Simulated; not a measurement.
# Sr2Ag2C2, r2SCAN with spin-orbit coupling: a self-consistent calculation at fixed positions

Program: an electronic-structure code (development build), plane waves with its own PAW datasets. The cell is a known structure type with other elements put in, at an estimated volume. It was generated, and needn't be a real material.

## Input

Lengths are in Å, energies in eV and positions fractional. Keys for the starting density, mixing and convergence are left out.

```yaml
crystal:
  lattice:
    - [4.19253, 0.0, 0.0]
    - [-2.096265, 3.630838, 0.0]
    - [0.0, 0.0, 7.675042]
  atoms:
    - { symbol: Sr, position: [0.0, 0.0, 0.0] }
    - { symbol: Sr, position: [0.0, 0.0, 0.5] }
    - { symbol: Ag, position: [0.3333, 0.6667, 0.75] }
    - { symbol: Ag, position: [0.6666, 0.3333, 0.25] }
    - { symbol: C, position: [0.3333, 0.6667, 0.25] }
    - { symbol: C, position: [0.6666, 0.3333, 0.75] }
kpoints:
  mp_grid: { grid: [5, 5, 3], shift: [0.0, 0.0, 0.5] }
magnetization:
  noncollinear: true
  spin_orbit: true
scf:
  occupations: { method: fermi_dirac }
hamiltonian:
  pseudopotentials: { kind: paw_fr }
  xc: r2scan
basis:
  ecutwfc: 500
```

## Result

- Free energy: -22792.9869 eV per cell, -3798.8311 eV per atom (its zero depends on the PAW datasets)
- Energy extrapolated to zero smearing: -22792.9011 eV per cell
- Valence electrons: 66
- k-points at the start of the run: 18
- Spin: spinor wavefunctions, with every site's spin moment under 0.01 μB

Electrons near each atom are the smooth valence density's integral over a sphere (radii in Å: Sr 1.40, Ag 1.40, C 1.06). The spheres may overlap, only waves up to 11 Å⁻¹ are summed, and the values aren't ionic charges.

| Atom | Electrons |
|---|---|
| Sr 1 | 8.08 |
| Sr 2 | 8.08 |
| Ag 3 | 18.17 |
| Ag 4 | 18.17 |
| C 5 | 3.33 |
| C 6 | 3.33 |

Long-wave Fourier components of the smooth valence density, as its integral over the cell times exp(-iG·r), in electrons:

| h k l | d, Å | Re | Im |
|---|---|---|---|
| 0 0 2 | 3.837 | -23.3 | 0.00 |
| 0 1 0 | 3.631 | -5.80 | 0.00 |
| 1 0 0 | 3.631 | -5.81 | -0.01 |
| 1 -1 0 | 3.631 | -5.81 | -0.01 |
| 0 1 1 | 3.282 | -18.7 | 0.00 |
| 0 1 -1 | 3.282 | 18.7 | 0.00 |
| 1 0 1 | 3.282 | 18.7 | 0.01 |
| 1 0 -1 | 3.282 | -18.7 | -0.01 |
| 1 -1 1 | 3.282 | -18.7 | -0.01 |
| 1 -1 -1 | 3.282 | 18.7 | 0.01 |
| 0 1 2 | 2.637 | 21.1 | 0.00 |
| 0 1 -2 | 2.637 | 21.1 | 0.00 |
| 1 0 2 | 2.637 | 21.1 | 0.00 |
| 1 0 -2 | 2.637 | 21.1 | 0.00 |

A later search on this cell and these settings reached a state 33 meV per atom lower, so the state above isn't the ground state.
